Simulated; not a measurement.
# Bi2Cd2I2Se4, a composed functional: a self-consistent calculation at fixed positions

Program: an electronic-structure code (development build), plane waves with its own PAW datasets. The cell matches entry 4001496 of the Crystallography Open Database, at 1.000 times its volume per atom.

## Input

Lengths are in Å, energies in eV and positions fractional. Keys for the starting density, mixing and convergence are left out.

```yaml
crystal:
  lattice:
    - [0.0, 4.192067, 0.0]
    - [6.82961, -2.096034, 0.0]
    - [0.156553, 0.0, -10.191964]
  atoms:
    - { symbol: Bi, position: [0.28679, 0.57358, 0.31286] }
    - { symbol: Bi, position: [0.71321, 0.42642, 0.68714] }
    - { symbol: Cd, position: [0.0, 0.0, 0.5] }
    - { symbol: Cd, position: [0.0, 0.0, 0.0] }
    - { symbol: I, position: [0.36088, 0.72176, 0.9234] }
    - { symbol: I, position: [0.63912, 0.27824, 0.0766] }
    - { symbol: Se, position: [0.92128, 0.84256, 0.25835] }
    - { symbol: Se, position: [0.07872, 0.15744, 0.74165] }
    - { symbol: Se, position: [0.35803, 0.71606, 0.55798] }
    - { symbol: Se, position: [0.64197, 0.28394, 0.44202] }
kpoints:
  mp_grid: { grid: [4, 2, 1], shift: [0, 0, 0] }
magnetization:
  spin_polarized: false
scf:
  occupations: { method: cold, width: 0.0516 }
hamiltonian:
  pseudopotentials: { kind: paw }
  xc:
    exchange: pbe
    correlation: pbe
    exx: { coeff: 0.312, omega: 0.269 }
basis:
  ecutwfc: 420
```

## Result

The hybrid ran on the mesh above. Its free energy and density were then corrected to a 5×3×2 mesh, by adding the change that a PBE run showed between the two meshes.

- Free energy: -78246.7235 eV per cell, -7824.6723 eV per atom (its zero depends on the PAW datasets)
- Valence electrons: 168
- k-points at the start of the run: 6
- Spin: not polarised

Electrons near each atom are the smooth valence density's integral over a sphere (radii in Å: Bi 1.40, Cd 1.40, I 1.40, Se 1.40). The spheres may overlap, only waves up to 11 Å⁻¹ are summed, and the values aren't ionic charges.

| Atom | Electrons |
|---|---|
| Bi 1 | 12.62 |
| Bi 2 | 12.62 |
| Cd 3 | 18.59 |
| Cd 4 | 18.57 |
| I 5 | 15.12 |
| I 6 | 15.12 |
| Se 7 | 15.01 |
| Se 8 | 15.01 |
| Se 9 | 15.01 |
| Se 10 | 15.01 |

Long-wave Fourier components of the smooth valence density, as its integral over the cell times exp(-iG·r), in electrons:

| h k l | d, Å | Re | Im |
|---|---|---|---|
| 0 0 1 | 10.192 | -12.5 | 0.00 |
| 0 1 0 | 6.829 | 18.0 | 0.00 |
| 0 1 1 | 5.714 | 19.1 | 0.00 |
| 0 1 -1 | 5.633 | -1.97 | 0.00 |
| 0 0 2 | 5.096 | 27.1 | 0.00 |
| 0 1 2 | 4.114 | 11.4 | 0.00 |
| 0 1 -2 | 4.054 | 35.9 | 0.00 |
| 1 -1 0 | 4.008 | 17.2 | 0.00 |
| 1 0 0 | 4.008 | 17.1 | 0.00 |
| 1 0 1 | 3.735 | 11.3 | 0.00 |
| 1 -1 -1 | 3.735 | 11.3 | 0.00 |
| 1 -1 1 | 3.724 | -8.54 | 0.00 |
| 1 0 -1 | 3.724 | -8.54 | 0.00 |
| 0 2 0 | 3.414 | -12.2 | 0.00 |

This state isn't known to be the ground state.
